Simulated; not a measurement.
# H8N4Li4, PBE: a self-consistent calculation at fixed positions

Program: an electronic-structure code (development build), plane waves with its own PAW datasets. The cell is strained, with displaced atoms. It was generated, and needn't be a real material.

## Input

Lengths are in Å, energies in eV and positions fractional. Keys for the starting density, mixing and convergence are left out.

```yaml
crystal:
  lattice:
    - [-0.007396, 5.00092, -0.036607]
    - [5.05103, -0.007396, 0.028357]
    - [2.492881, 2.534118, -5.104024]
  atoms:
    - { symbol: H, position: [0.480583, 0.509056, 0.759664] }
    - { symbol: H, position: [0.492982, 0.242232, 0.238827] }
    - { symbol: H, position: [0.759462, 0.732984, 0.758444] }
    - { symbol: H, position: [0.265266, 0.513641, 0.245314] }
    - { symbol: "N", position: [0.360915, 0.340542, 0.769651] }
    - { symbol: "N", position: [0.65357, 0.131926, 0.230384] }
    - { symbol: "N", position: [0.868134, 0.887378, 0.768925] }
    - { symbol: "N", position: [0.118002, 0.639578, 0.227579] }
    - { symbol: Li, position: [0.000319, 0.996375, 0.000563] }
    - { symbol: Li, position: [0.749484, 0.249761, 0.497828] }
    - { symbol: Li, position: [0.504221, 0.000989, 0.993982] }
    - { symbol: Li, position: [0.998016, 0.496351, 0.005794] }
    - { symbol: H, position: [0.302811, 0.417458, 0.62915] }
    - { symbol: H, position: [0.578963, 0.927302, 0.372581] }
    - { symbol: H, position: [0.070271, 0.954603, 0.628972] }
    - { symbol: H, position: [0.048638, 0.704363, 0.371965] }
kpoints:
  mp_grid: { grid: [4, 4, 4], shift: [0.0, 0.5, 0.5] }
magnetization:
  spin_polarized: false
scf:
  occupations: { method: fermi_dirac }
  lower_state_search: "off"
hamiltonian:
  pseudopotentials: { kind: paw }
  xc: pbe
basis:
  ecutwfc: 420
```

## Result

- Free energy: -2489.3365 eV per cell, -155.5835 eV per atom (its zero depends on the PAW datasets)
- Energy extrapolated to zero smearing: -2489.3365 eV per cell
- Valence electrons: 40
- k-points at the start of the run: 32
- Spin: not polarised

Electrons near each atom are the smooth valence density's integral over a sphere (radii in Å: H 0.66, N 1.02, Li 1.40). The spheres may overlap, only waves up to 11 Å⁻¹ are summed, and the values aren't ionic charges.

| Atom | Electrons |
|---|---|
| H 1 | 1.00 |
| H 2 | 1.06 |
| H 3 | 1.03 |
| H 4 | 1.03 |
| N 5 | 5.35 |
| N 6 | 5.35 |
| N 7 | 5.37 |
| N 8 | 5.33 |
| Li 9 | 3.42 |
| Li 10 | 3.02 |
| Li 11 | 3.24 |
| Li 12 | 3.20 |
| H 13 | 1.06 |
| H 14 | 1.01 |
| H 15 | 1.07 |
| H 16 | 0.99 |

Long-wave Fourier components of the smooth valence density, as its integral over the cell times exp(-iG·r), in electrons:

| h k l | d, Å | Re | Im |
|---|---|---|---|
| 0 0 1 | 5.099 | 5.23 | 0.00 |
| 0 1 0 | 4.546 | 2.55 | -2.13 |
| 1 0 1 | 4.516 | 2.34 | -2.04 |
| 0 1 1 | 4.506 | 2.39 | 2.28 |
| 1 0 0 | 4.464 | 2.25 | 1.97 |
| 1 -1 0 | 3.558 | -2.85 | -0.02 |
| 1 1 1 | 3.549 | -2.85 | -0.15 |
| 1 -1 1 | 2.944 | -0.13 | 16.1 |
| 1 1 2 | 2.916 | 0.09 | -15.8 |
| 1 1 0 | 2.909 | -0.03 | 15.9 |
| 1 -1 -1 | 2.893 | -0.16 | -15.8 |
| 0 1 -1 | 2.835 | 1.41 | 0.89 |
| 1 0 2 | 2.831 | 1.47 | 0.88 |
| 0 1 2 | 2.806 | 1.49 | -0.70 |

This state isn't known to be the ground state.
